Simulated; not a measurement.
# B2O6Li2Cd2, r2SCAN: a self-consistent calculation at fixed positions

Program: an electronic-structure code (development build), plane waves with its own PAW datasets. The cell is a known structure type with other elements put in, at an estimated volume, with no exact symmetry. It was generated, and needn't be a real material.

## Input

Lengths are in Å, energies in eV and positions fractional. Keys for the starting density, mixing and convergence are left out.

```yaml
crystal:
  lattice:
    - [1.96647527, 4.02729653, 2.62500829]
    - [6.05195547, 0.00466408, -0.00749693]
    - [-0.02613404, 0.13017343, -5.25596961]
  atoms:
    - { symbol: B, position: [0.181102, 0.691655, 0.936102] }
    - { symbol: B, position: [0.828292, 0.280174, 0.074664] }
    - { symbol: O, position: [0.364293, 0.835657, 0.842429] }
    - { symbol: O, position: [0.646637, 0.160032, 0.133338] }
    - { symbol: O, position: [0.246598, 0.684924, 0.196624] }
    - { symbol: O, position: [0.731242, 0.289568, 0.777192] }
    - { symbol: Li, position: [0.410708, 0.345895, 0.346506] }
    - { symbol: Li, position: [0.584418, 0.648453, 0.666209] }
    - { symbol: Cd, position: [0.108836, 0.277227, 0.716438] }
    - { symbol: Cd, position: [0.827926, 0.755348, 0.240405] }
    - { symbol: O, position: [0.106375, 0.299408, 0.334638] }
    - { symbol: O, position: [0.973462, 0.682935, 0.718557] }
kpoints:
  mp_grid: { grid: [5, 4, 4], shift: [0.5, 0.0, 0.0] }
magnetization:
  spin_polarized: false
scf:
  occupations: { method: fermi_dirac, width: 0.0882 }
  lower_state_search: "off"
hamiltonian:
  pseudopotentials: { kind: paw }
  xc: r2scan
basis:
  ecutwfc: 500
```

## Result

- Free energy: -20676.6507 eV per cell, -1723.0542 eV per atom (its zero depends on the PAW datasets)
- Energy extrapolated to zero smearing: -20676.6507 eV per cell
- Valence electrons: 88
- k-points at the start of the run: 42
- Spin: not polarised

Electrons near each atom are the smooth valence density's integral over a sphere (radii in Å: B 1.15, O 0.95, Li 1.40, Cd 1.40). The spheres may overlap, only waves up to 11 Å⁻¹ are summed, and the values aren't ionic charges.

| Atom | Electrons |
|---|---|
| B 1 | 6.40 |
| B 2 | 4.43 |
| O 3 | 5.70 |
| O 4 | 5.77 |
| O 5 | 6.05 |
| O 6 | 5.89 |
| Li 7 | 4.41 |
| Li 8 | 3.64 |
| Cd 9 | 18.91 |
| Cd 10 | 18.79 |
| O 11 | 5.88 |
| O 12 | 6.15 |

Long-wave Fourier components of the smooth valence density, as its integral over the cell times exp(-iG·r), in electrons:

| h k l | d, Å | Re | Im |
|---|---|---|---|
| 0 1 0 | 5.459 | -8.00 | -0.30 |
| 0 0 1 | 4.473 | 3.99 | 1.05 |
| 1 0 -1 | 4.372 | -22.2 | -0.46 |
| 1 1 0 | 4.277 | -16.8 | 0.58 |
| 1 0 0 | 4.090 | 19.5 | 1.58 |
| 0 1 1 | 3.917 | 24.4 | 3.00 |
| 1 1 -1 | 3.906 | -13.3 | 0.92 |
| 0 1 -1 | 3.133 | -13.3 | 8.30 |
| 1 -1 -1 | 3.069 | -4.70 | 5.33 |
| 1 2 0 | 2.928 | -12.6 | -0.79 |
| 1 -1 0 | 2.752 | 2.80 | 6.00 |
| 0 2 0 | 2.730 | -44.1 | 2.77 |
| 1 1 1 | 2.637 | 27.6 | 6.25 |
| 1 0 -2 | 2.628 | -21.8 | 0.65 |

This state isn't known to be the ground state.
